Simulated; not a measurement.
# Er2Ge2Ti2, PBE +U: a self-consistent calculation at fixed positions

Program: an electronic-structure code (development build), plane waves with its own PAW datasets. The cell matches entry 1526900 of the Crystallography Open Database, at 1.037 times its volume per atom.

## Input

Lengths are in Å, energies in eV and positions fractional. Keys for the starting density, mixing and convergence are left out.

```yaml
crystal:
  lattice:
    - [4.04962117, 0.0, 0.0]
    - [0.0, 4.04962117, 0.0]
    - [0.0, 0.0, 7.61340926]
  atoms:
    - { symbol: Er, position: [0.25, 0.25, 0.657], spin: 3.0 }
    - { symbol: Er, position: [0.75, 0.75, 0.343], spin: -3.0 }
    - { symbol: Ge, position: [0.25, 0.25, 0.254] }
    - { symbol: Ge, position: [0.75, 0.75, 0.746] }
    - { symbol: Ti, position: [0.75, 0.25, 0.0], spin: 1.0 }
    - { symbol: Ti, position: [0.25, 0.75, 0.0], spin: -1.0 }
kpoints:
  mp_grid: { grid: [5, 5, 3], shift: [0.0, 0.0, 0.0] }
magnetization:
  spin_polarized: true
scf:
  occupations: { method: fermi_dirac }
hamiltonian:
  pseudopotentials: { kind: paw }
  xc: pbe
  hubbard: { projectors: atomic, sites: [{ species: Ti, l: d, u_eff: 6.75 }] }
basis:
  ecutwfc: 420
```

## Result

- Free energy: -37756.1082 eV per cell, -6292.6847 eV per atom (its zero depends on the PAW datasets)
- Energy extrapolated to zero smearing: -37755.9670 eV per cell
- Valence electrons: 96
- k-points at the start of the run: 38 (the crystal's symmetry wasn't imposed)
- Spin: collinear
- Total spin moment of the cell: about 0.0 μB

Electrons near each atom are the smooth valence density's integral over a sphere (radii in Å: Er 1.40, Ge 1.40, Ti 1.40). The spheres may overlap, only waves up to 11 Å⁻¹ are summed, and the values aren't ionic charges. The spin moments are the program's own, from other spheres that don't overlap.

| Atom | Electrons | Spin moment, μB |
|---|---|---|
| Er 1 | 19.94 | 2.58 |
| Er 2 | 19.94 | -2.58 |
| Ge 3 | 13.17 | 0.01 |
| Ge 4 | 13.17 | -0.01 |
| Ti 5 | 10.93 | 1.92 |
| Ti 6 | 10.93 | -1.92 |

Long-wave Fourier components of the smooth valence density, as its integral over the cell times exp(-iG·r), in electrons:

| h k l | d, Å | Re | Im |
|---|---|---|---|
| 0 0 1 | 7.613 | -1.20 | 0.00 |
| 0 0 2 | 3.807 | -17.9 | 0.00 |
| 0 1 1 | 3.575 | 5.38 | 0.00 |
| 0 1 -1 | 3.575 | -5.38 | 0.00 |
| 1 0 1 | 3.575 | 5.37 | 0.00 |
| 1 0 -1 | 3.575 | -5.37 | 0.00 |
| 1 1 0 | 2.864 | -32.7 | 0.00 |
| 1 -1 0 | 2.864 | 32.7 | -0.01 |
| 0 1 2 | 2.774 | -24.3 | 0.00 |
| 0 1 -2 | 2.774 | 24.3 | 0.00 |
| 1 0 2 | 2.774 | -24.2 | 0.00 |
| 1 0 -2 | 2.774 | 24.2 | 0.00 |
| 1 1 1 | 2.680 | 28.7 | 0.00 |
| 1 1 -1 | 2.680 | 28.7 | 0.00 |

This state isn't known to be the ground state. An open f shell has many self-consistent states, and a run often ends in a higher one.
